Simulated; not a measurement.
# Ga2Th, PBE: a self-consistent calculation at fixed positions

Program: an electronic-structure code (development build), plane waves with its own PAW datasets. The cell is a known structure type with other elements put in, at an estimated volume. It was generated, and needn't be a real material.

## Input

Lengths are in Å, energies in eV and positions fractional. Keys for the starting density, mixing and convergence are left out.

```yaml
crystal:
  lattice:
    - [2.044581, 3.541317, 0.0]
    - [-2.044581, 3.541317, 0.0]
    - [0.0, 0.0, 4.330305]
  atoms:
    - { symbol: Ga, position: [0.3333, 0.3334, 0.5] }
    - { symbol: Ga, position: [0.6666, 0.6667, 0.5] }
    - { symbol: Th, position: [0.0, 0.0, 0.0] }
kpoints:
  mp_grid: { grid: [5, 5, 4], shift: [0.0, 0.0, 0.5] }
magnetization:
  spin_polarized: false
scf:
  occupations: { method: fermi_dirac }
  lower_state_search: "off"
hamiltonian:
  pseudopotentials: { kind: paw }
  xc: pbe
basis:
  ecutwfc: 420
```

## Result

- Free energy: -20801.4324 eV per cell, -6933.8108 eV per atom (its zero depends on the PAW datasets)
- Energy extrapolated to zero smearing: -20801.4162 eV per cell
- Valence electrons: 38
- k-points at the start of the run: 18
- Spin: not polarised

Electrons near each atom are the smooth valence density's integral over a sphere (radii in Å: Ga 1.40, Th 1.40). The spheres may overlap, only waves up to 11 Å⁻¹ are summed, and the values aren't ionic charges.

| Atom | Electrons |
|---|---|
| Ga 1 | 12.48 |
| Ga 2 | 12.48 |
| Th 3 | 8.56 |

Long-wave Fourier components of the smooth valence density, as its integral over the cell times exp(-iG·r), in electrons:

| h k l | d, Å | Re | Im |
|---|---|---|---|
| 0 0 1 | 4.330 | -14.7 | 0.00 |
| 0 1 0 | 3.541 | -4.87 | 0.00 |
| 1 0 0 | 3.541 | -4.87 | 0.00 |
| 1 1 0 | 3.541 | -4.87 | 0.00 |
| 0 1 1 | 2.741 | 11.7 | 0.00 |
| 0 1 -1 | 2.741 | 11.7 | 0.00 |
| 1 0 1 | 2.741 | 11.7 | 0.00 |
| 1 0 -1 | 2.741 | 11.7 | 0.00 |
| 1 1 1 | 2.741 | 11.7 | 0.00 |
| 1 1 -1 | 2.741 | 11.7 | 0.00 |
| 0 0 2 | 2.165 | 16.1 | 0.00 |
| 1 -1 0 | 2.045 | 15.2 | 0.01 |
| 1 2 0 | 2.045 | 15.2 | 0.00 |
| 2 1 0 | 2.045 | 15.2 | 0.00 |

This state isn't known to be the ground state.
